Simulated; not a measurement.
# SrF6Cr, PBE with spin-orbit coupling: a self-consistent calculation at fixed positions

Program: an electronic-structure code (development build), plane waves with its own PAW datasets. The cell is a known structure type with other elements put in, then strained and with its atoms displaced. It was generated, and needn't be a real material.

## Input

Lengths are in Å, energies in eV and positions fractional. Keys for the starting density, mixing and convergence are left out.

```yaml
crystal:
  lattice:
    - [3.686953, 2.04801, 2.421112]
    - [-3.629938, 2.137929, 2.253345]
    - [0.10638, -4.044257, 2.211245]
  atoms:
    - { symbol: Sr, position: [0.502505, 0.48867, 0.494712] }
    - { symbol: F, position: [0.238913, 0.882067, 0.251284] }
    - { symbol: F, position: [0.275538, 0.286253, 0.909982] }
    - { symbol: F, position: [0.881938, 0.247892, 0.256551] }
    - { symbol: F, position: [0.74753, 0.112268, 0.742956] }
    - { symbol: F, position: [0.090419, 0.72111, 0.742225] }
    - { symbol: F, position: [0.755284, 0.718987, 0.111217] }
    - { symbol: Cr, position: [0.972708, 0.004464, 0.971742], spin: 3, spin_axis: [0.02307, -0.87718, 0.47961] }
kpoints:
  mp_grid: { grid: [4, 4, 4], shift: [0.5, 0.0, 0.5] }
magnetization:
  noncollinear: true
  spin_orbit: true
scf:
  occupations: { method: fermi_dirac }
hamiltonian:
  pseudopotentials: { kind: paw_fr }
  xc: pbe
basis:
  ecutwfc: 420
```

## Result

- Free energy: -11779.2660 eV per cell, -1472.4083 eV per atom (its zero depends on the PAW datasets)
- Energy extrapolated to zero smearing: -11779.2083 eV per cell
- Valence electrons: 66
- k-points at the start of the run: 64
- Spin: spinor wavefunctions
- Total spin moment of the cell: about (0.8, -0.7, 1.7) μB

Electrons near each atom are the smooth valence density's integral over a sphere (radii in Å: Sr 1.40, F 0.96, Cr 1.40). The spheres may overlap, only waves up to 11 Å⁻¹ are summed, and the values aren't ionic charges. The spin moments are the program's own, under a smooth weight round each atom that overlaps its neighbours', so an atom can show some of a neighbour's spin and they needn't add up to the total.

| Atom | Electrons | Spin moment (x, y, z), μB |
|---|---|---|
| Sr 1 | 7.91 | 0.00, 0.00, 0.00 |
| F 2 | 6.70 | 0.03, -0.02, 0.06 |
| F 3 | 6.71 | 0.05, -0.04, 0.11 |
| F 4 | 6.77 | 0.08, -0.07, 0.17 |
| F 5 | 6.81 | 0.10, -0.09, 0.24 |
| F 6 | 6.74 | 0.07, -0.06, 0.15 |
| F 7 | 6.72 | 0.06, -0.05, 0.13 |
| Cr 8 | 15.96 | 0.66, -0.57, 1.48 |

Long-wave Fourier components of the smooth valence density, as its integral over the cell times exp(-iG·r), in electrons:

| h k l | d, Å | Re | Im |
|---|---|---|---|
| 1 0 0 | 4.755 | 14.0 | 2.88 |
| 0 1 0 | 4.621 | 10.3 | -0.61 |
| 0 0 1 | 4.484 | 13.7 | 0.93 |
| 1 -1 0 | 3.655 | 11.7 | 0.38 |
| 0 1 -1 | 3.609 | 10.2 | -1.12 |
| 1 0 -1 | 3.528 | 12.0 | -0.45 |
| 1 1 0 | 3.054 | 16.6 | 4.29 |
| 1 0 1 | 3.048 | 14.5 | 2.20 |
| 0 1 1 | 2.932 | 14.1 | 0.55 |
| 1 -1 1 | 2.905 | 11.7 | 2.13 |
| 1 1 -1 | 2.845 | 14.0 | 1.83 |
| 1 -1 -1 | 2.765 | 14.5 | 0.70 |
| 2 0 0 | 2.377 | -5.49 | 3.96 |
| 0 2 0 | 2.311 | -5.37 | -1.41 |

This state isn't known to be the ground state.
